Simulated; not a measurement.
# Ni8Pr4, r2SCAN +U: a self-consistent calculation at fixed positions

Program: an electronic-structure code (development build), plane waves with its own PAW datasets. The cell matches entry 1538822 of the Crystallography Open Database, at 0.981 times its volume per atom.

## Input

Lengths are in Å, energies in eV and positions fractional. Keys for the starting density, mixing and convergence are left out.

```yaml
crystal:
  lattice:
    - [0.0, 3.6181319, 3.6181319]
    - [3.6181319, 0.0, 3.6181319]
    - [7.23626381, 7.23626381, 0.0]
  atoms:
    - { symbol: Ni, position: [0.625, 0.625, 0.3125] }
    - { symbol: Ni, position: [0.625, 0.625, 0.8125] }
    - { symbol: Ni, position: [0.125, 0.625, 0.3125] }
    - { symbol: Ni, position: [0.125, 0.625, 0.8125] }
    - { symbol: Ni, position: [0.625, 0.625, 0.0625] }
    - { symbol: Ni, position: [0.625, 0.625, 0.5625] }
    - { symbol: Ni, position: [0.625, 0.125, 0.3125] }
    - { symbol: Ni, position: [0.625, 0.125, 0.8125] }
    - { symbol: Pr, position: [0.0, 0.0, 0.0] }
    - { symbol: Pr, position: [0.0, 0.0, 0.5] }
    - { symbol: Pr, position: [0.25, 0.25, 0.125] }
    - { symbol: Pr, position: [0.25, 0.25, 0.625] }
kpoints:
  mp_grid: { grid: [4, 4, 2], shift: [0.0, 0.0, 0.0] }
magnetization:
  spin_polarized: true
scf:
  occupations: { method: fermi_dirac }
hamiltonian:
  pseudopotentials: { kind: paw }
  xc: r2scan
  hubbard:
    projectors: all-electron-ortho-atomic
    sites:
      - { species: Ni, l: d, u: 4.29, j: 0.62 }
      - { species: Pr, l: f, u: 7.65, j: 0.99 }
basis:
  ecutwfc: 500
```

## Result

- Free energy: -74545.9382 eV per cell, -6212.1615 eV per atom (its zero depends on the PAW datasets)
- Energy extrapolated to zero smearing: -74545.8370 eV per cell
- Valence electrons: 196
- k-points at the start of the run: 20 (the crystal's symmetry wasn't imposed)
- Spin: collinear
- Total spin moment of the cell: about 7.8 μB

Electrons near each atom are the smooth valence density's integral over a sphere (radii in Å: Ni 1.38, Pr 1.40). The spheres may overlap, only waves up to 11 Å⁻¹ are summed, and the values aren't ionic charges. The spin moments are the program's own, from other spheres that don't overlap.

| Atom | Electrons | Spin moment, μB |
|---|---|---|
| Ni 1 | 17.85 | -0.29 |
| Ni 2 | 17.85 | -0.29 |
| Ni 3 | 17.85 | -0.29 |
| Ni 4 | 17.85 | -0.29 |
| Ni 5 | 17.86 | -0.27 |
| Ni 6 | 17.86 | -0.27 |
| Ni 7 | 17.85 | -0.29 |
| Ni 8 | 17.85 | -0.29 |
| Pr 9 | 10.62 | 2.15 |
| Pr 10 | 10.62 | 2.15 |
| Pr 11 | 10.62 | 2.15 |
| Pr 12 | 10.62 | 2.15 |

Long-wave Fourier components of the smooth valence density, as its integral over the cell times exp(-iG·r), in electrons:

| h k l | d, Å | Re | Im |
|---|---|---|---|
| 0 0 2 | 4.178 | -27.8 | 27.8 |
| 1 1 2 | 4.178 | -27.8 | -27.8 |
| 0 1 0 | 4.178 | -27.8 | 27.8 |
| 1 0 0 | 4.178 | -27.8 | 27.8 |
| 1 1 4 | 2.558 | 17.1 | 0.00 |
| 0 1 -2 | 2.558 | 17.1 | 0.00 |
| 1 0 -2 | 2.558 | 17.1 | 0.00 |
| 1 2 2 | 2.558 | 17.1 | 0.00 |
| 1 -1 0 | 2.558 | 17.0 | 0.00 |
| 2 1 2 | 2.558 | 17.1 | 0.00 |
| 0 1 4 | 2.182 | 38.0 | 38.0 |
| 1 0 4 | 2.182 | 38.0 | 38.0 |
| 1 2 4 | 2.182 | 38.0 | -38.0 |
| 2 1 4 | 2.182 | 38.0 | -38.0 |

This state isn't known to be the ground state. An open f shell has many self-consistent states, and a run often ends in a higher one.
